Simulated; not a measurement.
# CaTiO3, a composed functional: a self-consistent calculation at fixed positions

Program: an electronic-structure code (development build), plane waves with its own PAW datasets. The cell is strained, with displaced atoms. It was generated, and needn't be a real material.

## Input

Lengths are in Å, energies in eV and positions fractional. Keys for the starting density, mixing and convergence are left out.

```yaml
crystal:
  lattice:
    - [3.925365, 0.002814, -1.9e-05]
    - [0.002814, 3.917559, -0.033276]
    - [-1.9e-05, -0.033276, 3.916309]
  atoms:
    - { symbol: Ca, position: [0.978324, 0.017984, 0.025959] }
    - { symbol: Ti, position: [0.49513, 0.510269, 0.491094], spin: 1.0 }
    - { symbol: O, position: [0.99954, 0.520096, 0.506569] }
    - { symbol: O, position: [0.480649, 0.012436, 0.512932] }
    - { symbol: O, position: [0.509147, 0.495245, 0.001858] }
kpoints:
  mp_grid: { grid: [3, 3, 3], shift: [0, 0, 0] }
magnetization:
  spin_polarized: true
scf:
  occupations: { method: fermi_dirac, width: 0.0685 }
hamiltonian:
  pseudopotentials: { kind: paw }
  xc:
    exchange: pbe
    correlation: pbe
    exx: { coeff: 0.145, omega: 0.124 }
basis:
  ecutwfc: 420
```

## Result

The hybrid ran on the mesh above. Its free energy and density were then corrected to a 5×5×5 mesh, by adding the change that a PBE run showed between the two meshes.

- Free energy: -6026.6345 eV per cell, -1205.3269 eV per atom (its zero depends on the PAW datasets)
- Valence electrons: 40
- k-points at the start of the run: 14
- Spin: collinear, with every site's spin moment under 0.01 μB

Electrons near each atom are the smooth valence density's integral over a sphere (radii in Å: Ca 1.40, Ti 1.40, O 0.95). The spheres may overlap, only waves up to 11 Å⁻¹ are summed, and the values aren't ionic charges.

| Atom | Electrons |
|---|---|
| Ca 1 | 8.30 |
| Ti 2 | 11.93 |
| O 3 | 5.74 |
| O 4 | 5.74 |
| O 5 | 5.74 |

Long-wave Fourier components of the smooth valence density, as the integral over the cell of the density times exp(-iG·r), in electrons:

| h k l | d, Å | Re | Im |
|---|---|---|---|
| 1 0 0 | 3.925 | -6.94 | 0.35 |
| 0 1 0 | 3.917 | -6.93 | -0.13 |
| 0 0 1 | 3.916 | -6.98 | -1.01 |
| 0 1 -1 | 2.793 | 7.54 | -1.12 |
| 1 1 0 | 2.775 | 7.60 | 0.12 |
| 1 0 1 | 2.772 | 7.55 | 1.09 |
| 1 0 -1 | 2.772 | 7.25 | 2.25 |
| 1 -1 0 | 2.771 | 7.47 | 0.14 |
| 0 1 1 | 2.746 | 7.29 | -1.57 |
| 1 1 -1 | 2.277 | 9.40 | 1.39 |
| 1 -1 1 | 2.275 | 9.46 | -0.09 |
| 1 1 1 | 2.251 | 9.25 | -1.57 |
| 1 -1 -1 | 2.249 | 8.79 | 2.79 |
| 2 0 0 | 1.963 | 16.7 | 1.60 |

This state isn't known to be the ground state. A hybrid can settle in a wrong state on a partly filled d or f shell, so these values are doubtful.
